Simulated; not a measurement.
# Cu5S4PCl2, PBE: a self-consistent calculation at fixed positions

Program: an electronic-structure code (development build), plane waves with its own PAW datasets. The cell is a known structure type with other elements put in, at an estimated volume. It was generated, and needn't be a real material.

## Input

Lengths are in Å, energies in eV and positions fractional. Keys for the starting density, mixing and convergence are left out.

```yaml
crystal:
  lattice:
    - [-7.011074, 0.0, 0.0]
    - [0.0, 0.0, 5.936796]
    - [0.0, 5.263017, 2.968398]
  atoms:
    - { symbol: Cu, position: [0.5, 0.4009, 0.0] }
    - { symbol: Cu, position: [0.7793, 0.686, 0.3776] }
    - { symbol: Cu, position: [0.2207, 0.0636, 0.6224] }
    - { symbol: Cu, position: [0.2207, 0.686, 0.3776] }
    - { symbol: Cu, position: [0.7793, 0.0636, 0.6224] }
    - { symbol: S, position: [0.0, 0.4087, 0.7022] }
    - { symbol: S, position: [0.0, 0.1109, 0.2978] }
    - { symbol: P, position: [0.0, 0.4568, 0.0] }
    - { symbol: S, position: [0.2265, 0.6448, 0.0] }
    - { symbol: S, position: [0.7735, 0.6448, 0.0] }
    - { symbol: Cl, position: [0.5, 0.9399, 0.3446] }
    - { symbol: Cl, position: [0.5, 0.2845, 0.6554] }
kpoints:
  mp_grid: { grid: [3, 4, 4], shift: [0.0, 0.0, 0.5] }
magnetization:
  spin_polarized: false
scf:
  occupations: { method: fermi_dirac }
  lower_state_search: "off"
hamiltonian:
  pseudopotentials: { kind: paw }
  xc: pbe
basis:
  ecutwfc: 420
```

## Result

- Free energy: -39650.8031 eV per cell, -3304.2336 eV per atom (its zero depends on the PAW datasets)
- Energy extrapolated to zero smearing: -39650.8031 eV per cell
- Valence electrons: 138
- k-points at the start of the run: 12
- Spin: not polarised

Electrons near each atom are the smooth valence density's integral over a sphere (radii in Å: Cu 1.40, S 1.32, P 1.39, Cl 1.28). The spheres may overlap, only waves up to 11 Å⁻¹ are summed, and the values aren't ionic charges.

| Atom | Electrons |
|---|---|
| Cu 1 | 18.33 |
| Cu 2 | 18.34 |
| Cu 3 | 18.34 |
| Cu 4 | 18.34 |
| Cu 5 | 18.34 |
| S 6 | 5.61 |
| S 7 | 5.61 |
| P 8 | 6.27 |
| S 9 | 5.67 |
| S 10 | 5.67 |
| Cl 11 | 6.24 |
| Cl 12 | 6.24 |

Long-wave Fourier components of the smooth valence density, as the integral over the cell of the density times exp(-iG·r), in electrons:

| h k l | d, Å | Re | Im |
|---|---|---|---|
| 1 0 0 | 7.011 | -1.29 | 0.00 |
| 0 0 1 | 5.263 | -28.6 | 0.00 |
| 0 1 0 | 5.171 | -0.95 | 5.70 |
| 0 1 1 | 5.171 | -0.95 | 5.70 |
| 1 0 1 | 4.209 | -17.8 | 0.00 |
| 1 0 -1 | 4.209 | -17.8 | 0.00 |
| 1 1 0 | 4.162 | 9.29 | 11.2 |
| 1 1 1 | 4.162 | 9.29 | 11.2 |
| 1 -1 0 | 4.162 | 9.29 | -11.2 |
| 1 -1 -1 | 4.162 | 9.29 | -11.2 |
| 2 0 0 | 3.506 | -31.4 | 0.00 |
| 0 1 2 | 3.021 | -59.4 | -33.2 |
| 0 1 -1 | 3.021 | -59.4 | -33.2 |
| 0 2 1 | 2.968 | 0.73 | 61.5 |

This state isn't known to be the ground state.
